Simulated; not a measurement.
# Ru3B2Ce, PBE: a self-consistent calculation at fixed positions

Program: an electronic-structure code (development build), plane waves with its own PAW datasets. The cell is strained, with displaced atoms. It was generated, and needn't be a real material.

## Input

Lengths are in Å, energies in eV and positions fractional. Keys for the starting density, mixing and convergence are left out.

```yaml
crystal:
  lattice:
    - [5.77965318, 0.02537936, -0.11663301]
    - [-2.86784743, 4.82840434, 0.10718983]
    - [-0.06311731, 0.03053996, 2.90813657]
  atoms:
    - { symbol: Ru, position: [0.50684626, 0.00218186, 0.49982079] }
    - { symbol: Ru, position: [0.50108766, 0.50494212, 0.4988215] }
    - { symbol: Ru, position: [0.99860199, 0.50101188, 0.50460363] }
    - { symbol: B, position: [0.33447736, 0.66802637, 0.99768713] }
    - { symbol: B, position: [0.66454054, 0.33416468, 0.99911658] }
    - { symbol: Ce, position: [0.99985786, 0.00273515, 0.99668504] }
kpoints:
  mp_grid: { grid: [4, 4, 6], shift: [0.0, 0.5, 0.5] }
magnetization:
  spin_polarized: false
scf:
  occupations: { method: methfessel_paxton, width: 0.0862 }
  lower_state_search: "off"
hamiltonian:
  pseudopotentials: { kind: paw }
  xc: pbe
basis:
  ecutwfc: 420
```

## Result

- Free energy: -24526.1418 eV per cell, -4087.6903 eV per atom (its zero depends on the PAW datasets)
- Energy extrapolated to zero smearing: -24526.1412 eV per cell
- Valence electrons: 66
- k-points at the start of the run: 48
- Spin: not polarised

Electrons near each atom are the smooth valence density's integral over a sphere (radii in Å: Ru 1.40, B 1.15, Ce 1.40). The spheres may overlap, only waves up to 11 Å⁻¹ are summed, and the values aren't ionic charges.

| Atom | Electrons |
|---|---|
| Ru 1 | 15.50 |
| Ru 2 | 15.47 |
| Ru 3 | 15.43 |
| B 4 | 3.17 |
| B 5 | 3.16 |
| Ce 6 | 9.50 |

Long-wave Fourier components of the smooth valence density, as its integral over the cell times exp(-iG·r), in electrons:

| h k l | d, Å | Re | Im |
|---|---|---|---|
| 1 0 0 | 4.981 | -7.24 | 0.78 |
| 1 -1 0 | 4.939 | -7.17 | 0.64 |
| 0 1 0 | 4.840 | -7.19 | 0.18 |
| 0 0 1 | 2.906 | -21.1 | 0.31 |
| 2 -1 0 | 2.888 | -2.65 | -0.94 |
| 1 1 0 | 2.829 | -2.70 | 0.08 |
| 1 -2 0 | 2.805 | -2.72 | 0.01 |
| 1 -1 -1 | 2.557 | 10.4 | -0.03 |
| 1 0 -1 | 2.538 | 10.3 | -0.84 |
| 0 1 1 | 2.515 | 10.1 | -0.36 |
| 2 0 0 | 2.490 | 25.8 | -0.64 |
| 1 0 1 | 2.482 | 9.94 | -0.11 |
| 2 -2 0 | 2.470 | 25.4 | 0.26 |
| 0 1 -1 | 2.469 | 9.87 | -0.10 |

This state isn't known to be the ground state.
